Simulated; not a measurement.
# Os2Si2Sm, PBE: a self-consistent calculation at fixed positions

Program: an electronic-structure code (development build), plane waves with its own PAW datasets. The cell is disordered. It was generated, and needn't be a real material.

## Input

Lengths are in Å, energies in eV and positions fractional. Keys for the starting density, mixing and convergence are left out.

```yaml
crystal:
  lattice:
    - [3.990103, -0.263706, 0.563608]
    - [0.507874, 5.093404, -0.517834]
    - [0.359461, -0.573743, 4.669143]
  atoms:
    - { symbol: Os, position: [0.025581, 0.991206, 0.242268] }
    - { symbol: Os, position: [0.408244, 0.717251, 0.468812] }
    - { symbol: Si, position: [0.341255, 0.164971, 0.764682] }
    - { symbol: Si, position: [0.515877, 0.246362, 0.261133] }
    - { symbol: Sm, position: [0.810893, 0.535826, 0.847692] }
kpoints:
  mp_grid: { grid: [5, 4, 4], shift: [0.5, 0.5, 0.5] }
magnetization:
  spin_polarized: false
scf:
  occupations: { method: fermi_dirac }
  lower_state_search: "off"
hamiltonian:
  pseudopotentials: { kind: paw }
  xc: pbe
basis:
  ecutwfc: 420
```

## Result

- Free energy: -32279.4709 eV per cell, -6455.8942 eV per atom (its zero depends on the PAW datasets)
- Energy extrapolated to zero smearing: -32279.1304 eV per cell
- Valence electrons: 56
- k-points at the start of the run: 40
- Spin: not polarised

Electrons near each atom are the smooth valence density's integral over a sphere (radii in Å: Os 1.40, Si 1.40, Sm 1.40). The spheres may overlap, only waves up to 11 Å⁻¹ are summed, and the values aren't ionic charges.

| Atom | Electrons |
|---|---|
| Os 1 | 14.85 |
| Os 2 | 14.91 |
| Si 3 | 3.58 |
| Si 4 | 3.91 |
| Sm 5 | 13.91 |

Long-wave Fourier components of the smooth valence density, as the integral over the cell of the density times exp(-iG·r), in electrons:

| h k l | d, Å | Re | Im |
|---|---|---|---|
| 0 1 0 | 5.015 | -0.55 | 11.4 |
| 0 0 1 | 4.486 | -4.59 | -5.07 |
| 1 0 0 | 3.929 | 2.80 | 0.63 |
| 0 1 -1 | 3.788 | -3.60 | 8.81 |
| 1 0 1 | 3.365 | 2.27 | 5.60 |
| 1 1 0 | 3.202 | 10.1 | -14.1 |
| 0 1 1 | 3.026 | -2.07 | -22.8 |
| 1 -1 0 | 2.994 | 4.58 | -3.97 |
| 1 -1 1 | 2.945 | 9.34 | -21.7 |
| 1 0 -1 | 2.666 | 15.7 | 12.1 |
| 1 1 1 | 2.665 | -3.87 | -11.4 |
| 1 1 -1 | 2.551 | -10.7 | 14.1 |
| 0 2 0 | 2.508 | 6.20 | -5.67 |
| 0 2 -1 | 2.431 | 7.32 | 1.52 |

This state isn't known to be the ground state. Spin polarisation was switched off, and a magnetic state may lie much lower.
